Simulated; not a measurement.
# CoOs3, PBE: a self-consistent calculation at fixed positions

Program: an electronic-structure code (development build), plane waves with its own PAW datasets. The cell is a known structure type with other elements put in, then strained and with its atoms displaced. It was generated, and needn't be a real material.

## Input

Lengths are in Å, energies in eV and positions fractional. Keys for the starting density, mixing and convergence are left out.

```yaml
crystal:
  lattice:
    - [3.736189, -0.005626, -0.005893]
    - [-0.005626, 3.729963, 0.005027]
    - [-0.005893, 0.005027, 3.733414]
  atoms:
    - { symbol: Co, position: [0.998798, 0.048778, 0.099467] }
    - { symbol: Os, position: [0.029356, 0.480748, 0.479506] }
    - { symbol: Os, position: [0.448206, 0.040325, 0.451366] }
    - { symbol: Os, position: [0.4494, 0.520664, 0.028525] }
kpoints:
  mp_grid: { grid: [5, 5, 5], shift: [0.0, 0.5, 0.5] }
magnetization:
  spin_polarized: false
scf:
  occupations: { method: fermi_dirac }
  lower_state_search: "off"
hamiltonian:
  pseudopotentials: { kind: paw }
  xc: pbe
basis:
  ecutwfc: 420
```

## Result

- Free energy: -39275.4040 eV per cell, -9818.8510 eV per atom (its zero depends on the PAW datasets)
- Energy extrapolated to zero smearing: -39275.3349 eV per cell
- Valence electrons: 65
- k-points at the start of the run: 63
- Spin: not polarised

Electrons near each atom are the smooth valence density's integral over a sphere (radii in Å: Co 1.39, Os 1.40). The spheres may overlap, only waves up to 11 Å⁻¹ are summed, and the values aren't ionic charges.

| Atom | Electrons |
|---|---|
| Co 1 | 18.09 |
| Os 2 | 15.78 |
| Os 3 | 15.80 |
| Os 4 | 15.55 |

Long-wave Fourier components of the smooth valence density, as its integral over the cell times exp(-iG·r), in electrons:

| h k l | d, Å | Re | Im |
|---|---|---|---|
| 1 0 0 | 3.736 | 3.88 | -8.89 |
| 0 0 1 | 3.733 | 0.75 | -14.9 |
| 0 1 0 | 3.730 | 2.12 | -6.87 |
| 1 0 -1 | 2.645 | 2.96 | 5.80 |
| 1 -1 0 | 2.644 | 4.20 | 5.14 |
| 0 1 1 | 2.642 | -0.72 | -5.48 |
| 1 0 1 | 2.637 | 0.30 | -2.78 |
| 1 1 0 | 2.636 | 3.29 | -2.03 |
| 0 1 -1 | 2.635 | 4.53 | 7.40 |
| 1 -1 -1 | 2.162 | 21.6 | 10.7 |
| 1 1 -1 | 2.154 | 26.3 | 2.90 |
| 1 -1 1 | 2.153 | 24.6 | 1.90 |
| 1 1 1 | 2.153 | 23.0 | -5.52 |
| 2 0 0 | 1.868 | 20.1 | 3.82 |

This state isn't known to be the ground state.
